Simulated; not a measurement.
# Ce2Te2, r2SCAN: a self-consistent calculation at fixed positions

Program: an electronic-structure code (development build), plane waves with its own PAW datasets. The cell is a known structure type with other elements put in, at an estimated volume. It was generated, and needn't be a real material.

## Input

Lengths are in Å, energies in eV and positions fractional. Keys for the starting density, mixing and convergence are left out.

```yaml
crystal:
  lattice:
    - [3.13136277, 3.13136277, 6.26272554]
    - [6.26272554, 3.13136277, 3.13136277]
    - [3.13136277, 6.26272554, 3.13136277]
  atoms:
    - { symbol: Ce, position: [0.0, 0.0, 0.0], spin: 1.0 }
    - { symbol: Ce, position: [0.5, 0.5, 0.5], spin: 1.0 }
    - { symbol: Te, position: [0.25, 0.25, 0.25] }
    - { symbol: Te, position: [0.75, 0.75, 0.75] }
kpoints:
  mp_grid: { grid: [5, 5, 5], shift: [0.5, 0.5, 0.5] }
magnetization:
  spin_polarized: true
scf:
  occupations: { method: cold, width: 0.0794 }
hamiltonian:
  pseudopotentials: { kind: paw }
  xc: r2scan
basis:
  ecutwfc: 500
```

## Result

- Free energy: -27175.7675 eV per cell, -6793.9419 eV per atom (its zero depends on the PAW datasets)
- Energy extrapolated to zero smearing: -27175.7680 eV per cell
- Valence electrons: 56
- k-points at the start of the run: 63 (the crystal's symmetry wasn't imposed)
- Spin: collinear
- Total spin moment of the cell: about 2.2 μB

Electrons near each atom are the smooth valence density's integral over a sphere (radii in Å: Ce 1.40, Te 1.40). The spheres may overlap, only waves up to 11 Å⁻¹ are summed, and the values aren't ionic charges. The spin moments are the program's own, from other spheres that don't overlap.

| Atom | Electrons | Spin moment, μB |
|---|---|---|
| Ce 1 | 9.36 | 1.03 |
| Ce 2 | 9.36 | 1.03 |
| Te 3 | 14.34 | -0.02 |
| Te 4 | 14.34 | -0.02 |

Long-wave Fourier components of the smooth valence density, as its integral over the cell times exp(-iG·r), in electrons:

| h k l | d, Å | Re | Im |
|---|---|---|---|
| 0 1 1 | 3.616 | -9.85 | 0.00 |
| 1 1 0 | 3.616 | -9.84 | 0.00 |
| 1 0 1 | 3.616 | -9.85 | 0.00 |
| 2 2 2 | 3.616 | -9.83 | 0.00 |
| 2 1 1 | 3.131 | 29.3 | 0.00 |
| 1 2 1 | 3.131 | 29.3 | 0.00 |
| 1 1 2 | 3.131 | 29.4 | 0.00 |
| 1 0 -1 | 2.214 | 18.2 | 0.00 |
| 1 -1 0 | 2.214 | 18.2 | 0.00 |
| 2 3 3 | 2.214 | 18.2 | 0.00 |
| 0 1 -1 | 2.214 | 18.2 | 0.00 |
| 3 2 3 | 2.214 | 18.2 | 0.00 |
| 3 3 2 | 2.214 | 18.2 | 0.00 |
| 0 2 1 | 2.117 | 0.02 | 0.00 |

This state isn't known to be the ground state. An open f shell has many self-consistent states, and a run often ends in a higher one.
